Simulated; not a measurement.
# As4Te6, r2SCAN: a self-consistent calculation at fixed positions

Program: an electronic-structure code (development build), plane waves with its own PAW datasets. The cell matches entry 9017478 of the Crystallography Open Database, at 1.039 times its volume per atom.

## Input

Lengths are in Å, energies in eV and positions fractional. Keys for the starting density, mixing and convergence are left out.

```yaml
crystal:
  lattice:
    - [7.26055279, 2.03327889, 0.0]
    - [7.26055279, -2.03327889, 0.0]
    - [0.88321786, 0.0, -9.97493706]
  atoms:
    - { symbol: As, position: [0.6129, 0.6129, 0.5596] }
    - { symbol: As, position: [0.3871, 0.3871, 0.4404] }
    - { symbol: As, position: [0.201, 0.201, 0.8592] }
    - { symbol: As, position: [0.799, 0.799, 0.1408] }
    - { symbol: Te, position: [0.0289, 0.0289, 0.7116] }
    - { symbol: Te, position: [0.9711, 0.9711, 0.2884] }
    - { symbol: Te, position: [0.778, 0.778, 0.6594] }
    - { symbol: Te, position: [0.222, 0.222, 0.3406] }
    - { symbol: Te, position: [0.3747, 0.3747, 0.9637] }
    - { symbol: Te, position: [0.6253, 0.6253, 0.0363] }
kpoints:
  mp_grid: { grid: [5, 5, 2], shift: [0.5, 0.5, 0.5] }
magnetization:
  spin_polarized: false
scf:
  occupations: { method: fermi_dirac }
  lower_state_search: "off"
hamiltonian:
  pseudopotentials: { kind: paw }
  xc: r2scan
basis:
  ecutwfc: 500
```

## Result

- Free energy: -61427.1586 eV per cell, -6142.7159 eV per atom (its zero depends on the PAW datasets)
- Energy extrapolated to zero smearing: -61427.1531 eV per cell
- Valence electrons: 156
- k-points at the start of the run: 15
- Spin: not polarised

Electrons near each atom are the smooth valence density's integral over a sphere (radii in Å: As 1.40, Te 1.40). The spheres may overlap, only waves up to 11 Å⁻¹ are summed, and the values aren't ionic charges.

| Atom | Electrons |
|---|---|
| As 1 | 13.81 |
| As 2 | 13.81 |
| As 3 | 13.77 |
| As 4 | 13.77 |
| Te 5 | 14.01 |
| Te 6 | 14.01 |
| Te 7 | 14.04 |
| Te 8 | 14.04 |
| Te 9 | 14.02 |
| Te 10 | 14.02 |

Long-wave Fourier components of the smooth valence density, as its integral over the cell times exp(-iG·r), in electrons:

| h k l | d, Å | Re | Im |
|---|---|---|---|
| 0 0 1 | 9.975 | -2.59 | 0.00 |
| 1 1 0 | 7.232 | -18.6 | 0.00 |
| 1 1 1 | 6.117 | 6.96 | 0.00 |
| 1 1 -1 | 5.624 | -26.2 | 0.00 |
| 0 0 2 | 4.987 | 3.11 | 0.00 |
| 1 1 2 | 4.286 | -13.3 | 0.00 |
| 1 1 -2 | 3.946 | 5.44 | 0.00 |
| 0 1 0 | 3.915 | -0.20 | 0.00 |
| 1 0 0 | 3.915 | -0.20 | 0.00 |
| 0 1 1 | 3.674 | -1.65 | 0.00 |
| 1 0 1 | 3.674 | -1.65 | 0.00 |
| 2 2 0 | 3.616 | -2.79 | 0.00 |
| 0 1 -1 | 3.615 | -2.51 | 0.00 |
| 1 0 -1 | 3.615 | -2.51 | 0.00 |

This state isn't known to be the ground state.
